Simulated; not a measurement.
# Cu3BF3, PBE: a self-consistent calculation at fixed positions

Program: an electronic-structure code (development build), plane waves with its own PAW datasets. The cell is a known structure type with other elements put in, then strained and with its atoms displaced. It was generated, and needn't be a real material.

## Input

Lengths are in Å, energies in eV and positions fractional. Keys for the starting density, mixing and convergence are left out.

```yaml
crystal:
  lattice:
    - [4.685412, 2.686392, 1.015374]
    - [-4.745967, 2.752538, 1.11334]
    - [0.027006, -5.500243, 1.219412]
  atoms:
    - { symbol: Cu, position: [0.461016, 0.419265, 0.931298] }
    - { symbol: Cu, position: [0.015346, 0.536545, 0.510846] }
    - { symbol: Cu, position: [0.467783, 0.969451, 0.483195] }
    - { symbol: B, position: [0.016691, 0.985645, 0.990447] }
    - { symbol: F, position: [0.852257, 0.140609, 0.96946] }
    - { symbol: F, position: [0.050982, 0.917865, 0.208958] }
    - { symbol: F, position: [0.114381, 0.976008, 0.8411] }
kpoints:
  mp_grid: { grid: [6, 6, 6], shift: [0.0, 0.0, 0.5] }
magnetization:
  spin_polarized: false
scf:
  occupations: { method: fermi_dirac, width: 0.0508 }
  lower_state_search: "off"
hamiltonian:
  pseudopotentials: { kind: paw }
  xc: pbe
basis:
  ecutwfc: 420
```

## Result

- Free energy: -22447.8972 eV per cell, -3206.8425 eV per atom (its zero depends on the PAW datasets)
- Energy extrapolated to zero smearing: -22447.8906 eV per cell
- Valence electrons: 81
- k-points at the start of the run: 108
- Spin: not polarised

Electrons near each atom are the smooth valence density's integral over a sphere (radii in Å: Cu 1.40, B 1.15, F 0.96). The spheres may overlap, only waves up to 11 Å⁻¹ are summed, and the values aren't ionic charges.

| Atom | Electrons |
|---|---|
| Cu 1 | 18.44 |
| Cu 2 | 18.45 |
| Cu 3 | 18.64 |
| B 4 | 6.02 |
| F 5 | 6.79 |
| F 6 | 6.85 |
| F 7 | 7.05 |

Long-wave Fourier components of the smooth valence density, as its integral over the cell times exp(-iG·r), in electrons:

| h k l | d, Å | Re | Im |
|---|---|---|---|
| 0 1 -1 | 4.766 | -9.64 | -9.44 |
| 1 -1 0 | 4.715 | -8.83 | -10.4 |
| 1 0 -1 | 4.706 | -7.73 | 8.15 |
| 0 0 1 | 3.140 | -5.18 | 6.07 |
| 0 1 0 | 3.099 | 1.83 | -1.64 |
| 1 0 0 | 3.055 | -0.49 | -8.88 |
| 1 -2 1 | 2.743 | -16.0 | -1.82 |
| 1 1 -2 | 2.738 | -16.8 | -4.45 |
| 2 -1 -1 | 2.709 | -15.0 | 6.61 |
| 1 -1 -1 | 2.630 | 41.1 | -5.02 |
| 1 -1 1 | 2.597 | 41.5 | 5.64 |
| 1 1 -1 | 2.548 | 44.6 | 3.84 |
| 0 2 -2 | 2.383 | 31.3 | -10.6 |
| 2 -2 0 | 2.357 | 31.6 | -14.2 |

This state isn't known to be the ground state.
